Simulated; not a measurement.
# Ca2Ag2, r2SCAN: a self-consistent calculation at fixed positions

Program: an electronic-structure code (development build), plane waves with its own PAW datasets. The cell matches entry 1509163 of the Crystallography Open Database, at 1.038 times its volume per atom.

## Input

Lengths are in Å, energies in eV and positions fractional. Keys for the starting density, mixing and convergence are left out.

```yaml
crystal:
  lattice:
    - [4.10917, 0.0, 0.0]
    - [2.054585, -5.800734, 0.0]
    - [0.0, 0.0, -4.712685]
  atoms:
    - { symbol: Ca, position: [0.1424, 0.7152, 0.75] }
    - { symbol: Ca, position: [0.8576, 0.2848, 0.25] }
    - { symbol: Ag, position: [0.426, 0.148, 0.75] }
    - { symbol: Ag, position: [0.574, 0.852, 0.25] }
kpoints:
  mp_grid: { grid: [5, 3, 4], shift: [0.5, 0.0, 0.0] }
magnetization:
  spin_polarized: false
scf:
  occupations: { method: fermi_dirac }
  lower_state_search: "off"
hamiltonian:
  pseudopotentials: { kind: paw }
  xc: r2scan
basis:
  ecutwfc: 500
```

## Result

- Free energy: -18852.4513 eV per cell, -4713.1128 eV per atom (its zero depends on the PAW datasets)
- Energy extrapolated to zero smearing: -18852.4140 eV per cell
- Valence electrons: 58
- k-points at the start of the run: 24
- Spin: not polarised

Electrons near each atom are the smooth valence density's integral over a sphere (radii in Å: Ca 1.40, Ag 1.40). The spheres may overlap, only waves up to 11 Å⁻¹ are summed, and the values aren't ionic charges.

| Atom | Electrons |
|---|---|
| Ca 1 | 8.33 |
| Ca 2 | 8.33 |
| Ag 3 | 18.07 |
| Ag 4 | 18.07 |

Long-wave Fourier components of the smooth valence density, as its integral over the cell times exp(-iG·r), in electrons:

| h k l | d, Å | Re | Im |
|---|---|---|---|
| 0 1 0 | 5.801 | 16.7 | 0.00 |
| 1 0 0 | 3.873 | -18.0 | 0.00 |
| 1 1 0 | 3.873 | -18.0 | 0.00 |
| 0 1 1 | 3.658 | 10.5 | 0.00 |
| 0 1 -1 | 3.658 | -10.5 | 0.00 |
| 1 0 1 | 2.992 | 19.9 | 0.00 |
| 1 0 -1 | 2.992 | -19.9 | 0.00 |
| 1 1 1 | 2.992 | -19.9 | 0.00 |
| 1 1 -1 | 2.992 | 19.9 | 0.00 |
| 0 2 0 | 2.900 | -16.9 | 0.00 |
| 1 2 0 | 2.816 | -13.6 | 0.00 |
| 1 -1 0 | 2.816 | -13.6 | 0.00 |
| 0 2 1 | 2.470 | 24.3 | 0.00 |
| 0 2 -1 | 2.470 | -24.3 | 0.00 |

This state isn't known to be the ground state.
